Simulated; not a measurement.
# O6LaSr2Re, PBE: a self-consistent calculation at fixed positions

Program: an electronic-structure code (development build), plane waves with its own PAW datasets. The cell is a known structure type with other elements put in, at an estimated volume. It was generated, and needn't be a real material.

## Input

Lengths are in Å, energies in eV and positions fractional. Keys for the starting density, mixing and convergence are left out.

```yaml
crystal:
  lattice:
    - [0.0, 4.137093, 4.137093]
    - [4.137093, 0.0, 4.137093]
    - [4.137093, 4.137093, 0.0]
  atoms:
    - { symbol: O, position: [0.75, 0.25, 0.25] }
    - { symbol: O, position: [0.25, 0.75, 0.25] }
    - { symbol: O, position: [0.25, 0.75, 0.75] }
    - { symbol: O, position: [0.75, 0.25, 0.75] }
    - { symbol: O, position: [0.25, 0.25, 0.75] }
    - { symbol: O, position: [0.75, 0.75, 0.25] }
    - { symbol: La, position: [0.5, 0.5, 0.5] }
    - { symbol: Sr, position: [0.25, 0.25, 0.25] }
    - { symbol: Sr, position: [0.75, 0.75, 0.75] }
    - { symbol: Re, position: [0.0, 0.0, 0.0] }
kpoints:
  mp_grid: { grid: [4, 4, 4], shift: [0.0, 0.0, 0.0] }
magnetization:
  spin_polarized: false
scf:
  occupations: { method: fermi_dirac, width: 0.0112 }
  lower_state_search: "off"
hamiltonian:
  pseudopotentials: { kind: paw }
  xc: pbe
basis:
  ecutwfc: 420
```

## Result

- Free energy: -27616.5330 eV per cell, -2761.6533 eV per atom (its zero depends on the PAW datasets)
- Energy extrapolated to zero smearing: -27616.5305 eV per cell
- Valence electrons: 82
- k-points at the start of the run: 8
- Spin: not polarised

Electrons near each atom are the smooth valence density's integral over a sphere (radii in Å: O 0.95, La 1.40, Sr 1.40, Re 1.40). The spheres may overlap, only waves up to 11 Å⁻¹ are summed, and the values aren't ionic charges.

| Atom | Electrons |
|---|---|
| O 1 | 5.73 |
| O 2 | 5.73 |
| O 3 | 5.73 |
| O 4 | 5.73 |
| O 5 | 5.73 |
| O 6 | 5.73 |
| La 7 | 9.43 |
| Sr 8 | 7.96 |
| Sr 9 | 7.96 |
| Re 10 | 13.77 |

Long-wave Fourier components of the smooth valence density, as its integral over the cell times exp(-iG·r), in electrons:

| h k l | d, Å | Re | Im |
|---|---|---|---|
| 0 0 1 | 4.777 | 4.08 | 0.00 |
| 0 1 0 | 4.777 | 4.08 | 0.00 |
| 1 0 0 | 4.777 | 4.08 | 0.00 |
| 1 1 1 | 4.777 | 4.08 | 0.00 |
| 0 1 1 | 4.137 | 14.9 | 0.00 |
| 1 0 1 | 4.137 | 14.9 | 0.00 |
| 1 1 0 | 4.137 | 14.9 | 0.00 |
| 0 1 -1 | 2.925 | 11.9 | 0.00 |
| 1 0 -1 | 2.925 | 11.9 | 0.00 |
| 1 1 2 | 2.925 | 11.9 | 0.00 |
| 1 -1 0 | 2.925 | 11.9 | 0.00 |
| 1 2 1 | 2.925 | 11.9 | 0.00 |
| 2 1 1 | 2.925 | 11.9 | 0.00 |
| 0 1 2 | 2.495 | 3.57 | 0.00 |

This state isn't known to be the ground state.
